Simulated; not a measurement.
# CH4, PBE: a self-consistent calculation at fixed positions

Program: an electronic-structure code (development build), plane waves with its own PAW datasets. The system is an isolated atom, molecule or cluster in a periodic box.

## Input

Lengths are in Å, energies in eV and positions fractional. Keys for the starting density, mixing and convergence are left out.

```yaml
crystal:
  lattice:
    - [11.105718, 0.0, 0.0]
    - [0.0, 11.156321, 0.0]
    - [0.0, 0.0, 10.897798]
  atoms:
    - { symbol: C, position: [0.507595573, 0.479410991, 0.52969684], spin: 1.0 }
    - { symbol: H, position: [0.510250595, 0.474001303, 0.432463722], spin: 0.0 }
    - { symbol: H, position: [0.420224316, 0.441622275, 0.56170916], spin: 0.0 }
    - { symbol: H, position: [0.513277189, 0.569695619, 0.563095928], spin: 0.0 }
    - { symbol: H, position: [0.579775684, 0.430304381, 0.567536278], spin: 0.0 }
kpoints:
  mp_grid: { grid: [1, 1, 1], shift: [0.0, 0.0, 0.0] }
magnetization:
  spin_polarized: true
scf:
  occupations: { method: fermi_dirac }
hamiltonian:
  pseudopotentials: { kind: paw }
  xc: pbe
basis:
  ecutwfc: 420
total_charge: 1
```

## Result

- Free energy: -303.7421 eV per cell, -60.7484 eV per atom (its zero depends on the PAW datasets)
- Energy extrapolated to zero smearing: -303.7232 eV per cell
- Valence electrons: 7
- k-points at the start of the run: 1
- Spin: collinear
- Total spin moment of the cell: about 1.0 μB

Electrons near each atom are the smooth valence density's integral over a sphere (radii in Å: C 1.06, H 0.66). The spheres may overlap, only waves up to 11 Å⁻¹ are summed, and the values aren't ionic charges. The spin moments are the program's own, from other spheres that don't overlap.

| Atom | Electrons | Spin moment, μB |
|---|---|---|
| C 1 | 4.45 | 0.12 |
| H 2 | 0.83 | 0.05 |
| H 3 | 0.71 | 0.12 |
| H 4 | 0.79 | 0.07 |
| H 5 | 0.86 | 0.04 |

Long-wave Fourier components of the smooth valence density, as its integral over the cell times exp(-iG·r), in electrons:

| h k l | d, Å | Re | Im |
|---|---|---|---|
| 0 1 0 | 11.156 | -6.57 | -0.88 |
| 1 0 0 | 11.106 | -6.59 | 0.32 |
| 0 0 1 | 10.898 | -6.47 | 1.26 |
| 1 1 0 | 7.871 | 6.25 | 0.50 |
| 1 -1 0 | 7.871 | 6.14 | -1.09 |
| 0 1 1 | 7.796 | 6.20 | -0.34 |
| 0 1 -1 | 7.796 | 5.96 | 1.98 |
| 1 0 1 | 7.778 | 6.03 | -1.45 |
| 1 0 -1 | 7.778 | 6.17 | 0.86 |
| 1 1 1 | 6.381 | -5.82 | 0.61 |
| 1 1 -1 | 6.381 | -5.76 | -1.55 |
| 1 -1 1 | 6.381 | -5.53 | 2.06 |
| 1 -1 -1 | 6.381 | -5.84 | -0.05 |
| 0 2 0 | 5.578 | 5.43 | 1.56 |

This state isn't known to be the ground state.
